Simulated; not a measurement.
# Pb4Sr4Li4, a composed functional: a self-consistent calculation at fixed positions

Program: an electronic-structure code (development build), plane waves with its own PAW datasets. The cell is a known structure type with other elements put in, then strained and with its atoms displaced. It was generated, and needn't be a real material.

## Input

Lengths are in Å, energies in eV and positions fractional. Keys for the starting density, mixing and convergence are left out.

```yaml
crystal:
  lattice:
    - [8.125215, -0.013935, -0.020927]
    - [-0.008498, 4.90702, 0.067555]
    - [-0.023954, 0.126803, 9.517659]
  atoms:
    - { symbol: Pb, position: [0.263849, 0.238796, 0.379298] }
    - { symbol: Pb, position: [0.231308, 0.691407, 0.881718] }
    - { symbol: Pb, position: [0.781184, 0.222052, 0.124196] }
    - { symbol: Pb, position: [0.726908, 0.729661, 0.627603] }
    - { symbol: Sr, position: [0.028798, 0.265488, 0.677445] }
    - { symbol: Sr, position: [0.4823, 0.75676, 0.176928] }
    - { symbol: Sr, position: [0.517037, 0.231183, 0.819639] }
    - { symbol: Sr, position: [0.998331, 0.720793, 0.331423] }
    - { symbol: Li, position: [0.167761, 0.240755, 0.075947] }
    - { symbol: Li, position: [0.326562, 0.730049, 0.568282] }
    - { symbol: Li, position: [0.651071, 0.252722, 0.418333] }
    - { symbol: Li, position: [0.840518, 0.765288, 0.941942] }
kpoints:
  mp_grid: { grid: [3, 4, 2], shift: [0.0, 0.0, 0.5] }
magnetization:
  spin_polarized: false
scf:
  occupations: { method: fermi_dirac }
  lower_state_search: "off"
hamiltonian:
  pseudopotentials: { kind: paw }
  xc:
    exchange: { pbe: { weight: 1.0, kappa: 0.888, mu: 0.2088 } }
    correlation: pbesol
basis:
  ecutwfc: 420
```

## Result

- Free energy: -62638.2341 eV per cell, -5219.8528 eV per atom (its zero depends on the PAW datasets)
- Energy extrapolated to zero smearing: -62638.0710 eV per cell
- Valence electrons: 108
- k-points at the start of the run: 12
- Spin: not polarised

Electrons near each atom are the smooth valence density's integral over a sphere (radii in Å: Pb 1.40, Sr 1.40, Li 1.40). The spheres may overlap, only waves up to 11 Å⁻¹ are summed, and the values aren't ionic charges.

| Atom | Electrons |
|---|---|
| Pb 1 | 12.14 |
| Pb 2 | 12.11 |
| Pb 3 | 12.10 |
| Pb 4 | 12.08 |
| Sr 5 | 8.01 |
| Sr 6 | 8.00 |
| Sr 7 | 8.01 |
| Sr 8 | 8.02 |
| Li 9 | 2.52 |
| Li 10 | 2.51 |
| Li 11 | 2.47 |
| Li 12 | 2.50 |

Long-wave Fourier components of the smooth valence density, as its integral over the cell times exp(-iG·r), in electrons:

| h k l | d, Å | Re | Im |
|---|---|---|---|
| 0 0 1 | 9.515 | -0.12 | -0.13 |
| 1 0 0 | 8.125 | 0.96 | -2.05 |
| 1 0 -1 | 6.194 | -4.28 | 1.93 |
| 1 0 1 | 6.164 | -5.15 | -0.19 |
| 0 1 0 | 4.906 | -3.47 | -0.71 |
| 0 0 2 | 4.758 | -9.40 | 0.13 |
| 0 1 1 | 4.409 | -7.84 | -4.26 |
| 0 1 -1 | 4.313 | 9.49 | 4.45 |
| 1 -1 0 | 4.206 | -1.72 | 4.82 |
| 1 1 0 | 4.193 | -3.09 | 2.72 |
| 1 0 -2 | 4.114 | -30.3 | -1.04 |
| 1 0 2 | 4.096 | 32.2 | -0.99 |
| 2 0 0 | 4.063 | -17.5 | -1.81 |
| 1 -1 -1 | 3.884 | -19.9 | 4.28 |

This state isn't known to be the ground state.
